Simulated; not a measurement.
# Ga2Mo5, LDA: a self-consistent calculation at fixed positions

Program: an electronic-structure code (development build), plane waves with its own PAW datasets. The cell is a crystal's, with a point defect. It was generated, and needn't be a real material.

## Input

Lengths are in Å, energies in eV and positions fractional. Keys for the starting density, mixing and convergence are left out.

```yaml
crystal:
  lattice:
    - [5.006325, 0.014712, 0.073562]
    - [0.014712, 4.987714, -0.102187]
    - [0.073562, -0.102187, 4.960425]
  atoms:
    - { symbol: Ga, position: [0.079334, 0.955894, 0.982064] }
    - { symbol: Ga, position: [0.551291, 0.533996, 0.453232] }
    - { symbol: Mo, position: [0.252239, 0.044364, 0.535265], spin: 2, spin_axis: [-0.54547, -0.70976, -0.44576] }
    - { symbol: Mo, position: [0.472101, 0.750214, 0.004441], spin: 2, spin_axis: [0.81847, 0.54936, -0.16825] }
    - { symbol: Mo, position: [0.73025, 0.021994, 0.554764], spin: 2, spin_axis: [-0.60233, -0.37699, 0.70362] }
    - { symbol: Mo, position: [0.555195, 0.223225, 0.962046], spin: 2, spin_axis: [0.06506, 0.98321, -0.17046] }
    - { symbol: Mo, position: [0.942191, 0.462253, 0.258815], spin: 2, spin_axis: [0.06155, -0.01841, 0.99793] }
kpoints:
  mp_grid: { grid: [4, 4, 4], shift: [0.0, 0.0, 0.0] }
magnetization:
  noncollinear: true
  spin_orbit: false
scf:
  occupations: { method: cold, width: 0.2007 }
hamiltonian:
  pseudopotentials: { kind: paw }
  xc: lda
basis:
  ecutwfc: 420
```

## Result

- Free energy: -31621.8666 eV per cell, -4517.4095 eV per atom (its zero depends on the PAW datasets)
- Energy extrapolated to zero smearing: -31621.8678 eV per cell
- Valence electrons: 96
- k-points at the start of the run: 64
- Spin: spinor wavefunctions, with every site's spin moment under 0.01 μB

Electrons near each atom are the smooth valence density's integral over a sphere (radii in Å: Ga 1.40, Mo 1.40). The spheres may overlap, only waves up to 11 Å⁻¹ are summed, and the values aren't ionic charges.

| Atom | Electrons |
|---|---|
| Ga 1 | 12.67 |
| Ga 2 | 12.74 |
| Mo 3 | 12.84 |
| Mo 4 | 12.97 |
| Mo 5 | 13.05 |
| Mo 6 | 13.04 |
| Mo 7 | 12.63 |

Long-wave Fourier components of the smooth valence density, as its integral over the cell times exp(-iG·r), in electrons:

| h k l | d, Å | Re | Im |
|---|---|---|---|
| 1 0 0 | 5.005 | -13.3 | 3.91 |
| 0 1 0 | 4.984 | 12.6 | -1.59 |
| 0 0 1 | 4.956 | 0.40 | -4.50 |
| 0 1 -1 | 3.589 | 2.32 | -13.2 |
| 1 0 1 | 3.575 | 4.09 | -13.0 |
| 1 1 0 | 3.544 | 11.4 | -12.0 |
| 1 -1 0 | 3.520 | 1.81 | -8.13 |
| 1 0 -1 | 3.470 | -1.50 | 0.51 |
| 0 1 1 | 3.444 | 5.48 | 22.2 |
| 1 -1 1 | 2.940 | -6.46 | 0.39 |
| 1 1 -1 | 2.894 | 14.5 | -2.19 |
| 1 1 1 | 2.871 | -2.04 | 6.89 |
| 1 -1 -1 | 2.804 | -6.90 | -7.99 |
| 2 0 0 | 2.502 | 13.8 | -10.9 |

This state isn't known to be the ground state.
